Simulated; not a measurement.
# Cl8Li6Pt, a composed functional: a self-consistent calculation at fixed positions

Program: an electronic-structure code (development build), plane waves with its own PAW datasets. The cell is a known structure type with other elements put in, at an estimated volume. It was generated, and needn't be a real material.

## Input

Lengths are in Å, energies in eV and positions fractional. Keys for the starting density, mixing and convergence are left out.

```yaml
crystal:
  lattice:
    - [0.0, 5.098926, 5.098926]
    - [5.098926, 0.0, 5.098926]
    - [5.098926, 5.098926, 0.0]
  atoms:
    - { symbol: Cl, position: [0.757, 0.243, 0.243] }
    - { symbol: Cl, position: [0.243, 0.757, 0.243] }
    - { symbol: Cl, position: [0.243, 0.757, 0.757] }
    - { symbol: Cl, position: [0.757, 0.243, 0.757] }
    - { symbol: Cl, position: [0.243, 0.243, 0.757] }
    - { symbol: Cl, position: [0.757, 0.757, 0.243] }
    - { symbol: Cl, position: [0.25, 0.25, 0.25] }
    - { symbol: Cl, position: [0.75, 0.75, 0.75] }
    - { symbol: Li, position: [0.5, 0.0, 0.0] }
    - { symbol: Li, position: [0.5, 0.0, 0.5] }
    - { symbol: Li, position: [0.0, 0.5, 0.5] }
    - { symbol: Li, position: [0.0, 0.5, 0.0] }
    - { symbol: Li, position: [0.5, 0.5, 0.0] }
    - { symbol: Li, position: [0.0, 0.0, 0.5] }
    - { symbol: Pt, position: [0.0, 0.0, 0.0] }
kpoints:
  mp_grid: { grid: [3, 3, 3], shift: [0.0, 0.0, 0.0] }
magnetization:
  spin_polarized: false
scf:
  occupations: { method: fermi_dirac, width: 0.0238 }
  lower_state_search: "off"
hamiltonian:
  pseudopotentials: { kind: paw }
  xc: { exchange: b88, correlation: pbe }
basis:
  ecutwfc: 420
```

## Result

- Free energy: -22481.1139 eV per cell, -1498.7409 eV per atom (its zero depends on the PAW datasets)
- Energy extrapolated to zero smearing: -22481.0984 eV per cell
- Valence electrons: 92
- k-points at the start of the run: 4
- Spin: not polarised

Electrons near each atom are the smooth valence density's integral over a sphere (radii in Å: Cl 1.28, Li 1.40, Pt 1.40). The spheres may overlap, only waves up to 11 Å⁻¹ are summed, and the values aren't ionic charges.

| Atom | Electrons |
|---|---|
| Cl 1 | 6.27 |
| Cl 2 | 6.27 |
| Cl 3 | 6.27 |
| Cl 4 | 6.27 |
| Cl 5 | 6.27 |
| Cl 6 | 6.27 |
| Cl 7 | 6.28 |
| Cl 8 | 6.28 |
| Li 9 | 2.67 |
| Li 10 | 2.67 |
| Li 11 | 2.67 |
| Li 12 | 2.67 |
| Li 13 | 2.67 |
| Li 14 | 2.67 |
| Pt 15 | 16.92 |

Long-wave Fourier components of the smooth valence density, as its integral over the cell times exp(-iG·r), in electrons:

| h k l | d, Å | Re | Im |
|---|---|---|---|
| 0 1 0 | 5.888 | 17.1 | 0.00 |
| 1 0 0 | 5.888 | 17.1 | 0.00 |
| 1 1 1 | 5.888 | 17.1 | 0.00 |
| 0 0 1 | 5.888 | 17.1 | 0.00 |
| 0 1 1 | 5.099 | 10.2 | 0.00 |
| 1 0 1 | 5.099 | 10.2 | 0.00 |
| 1 1 0 | 5.099 | 10.2 | 0.00 |
| 1 1 2 | 3.606 | 8.66 | 0.00 |
| 1 2 1 | 3.606 | 8.66 | 0.00 |
| 1 -1 0 | 3.606 | 8.66 | 0.00 |
| 2 1 1 | 3.606 | 8.66 | 0.00 |
| 0 1 -1 | 3.606 | 8.66 | 0.00 |
| 1 0 -1 | 3.606 | 8.66 | 0.00 |
| 0 2 1 | 3.075 | 10.7 | 0.00 |

This state isn't known to be the ground state.
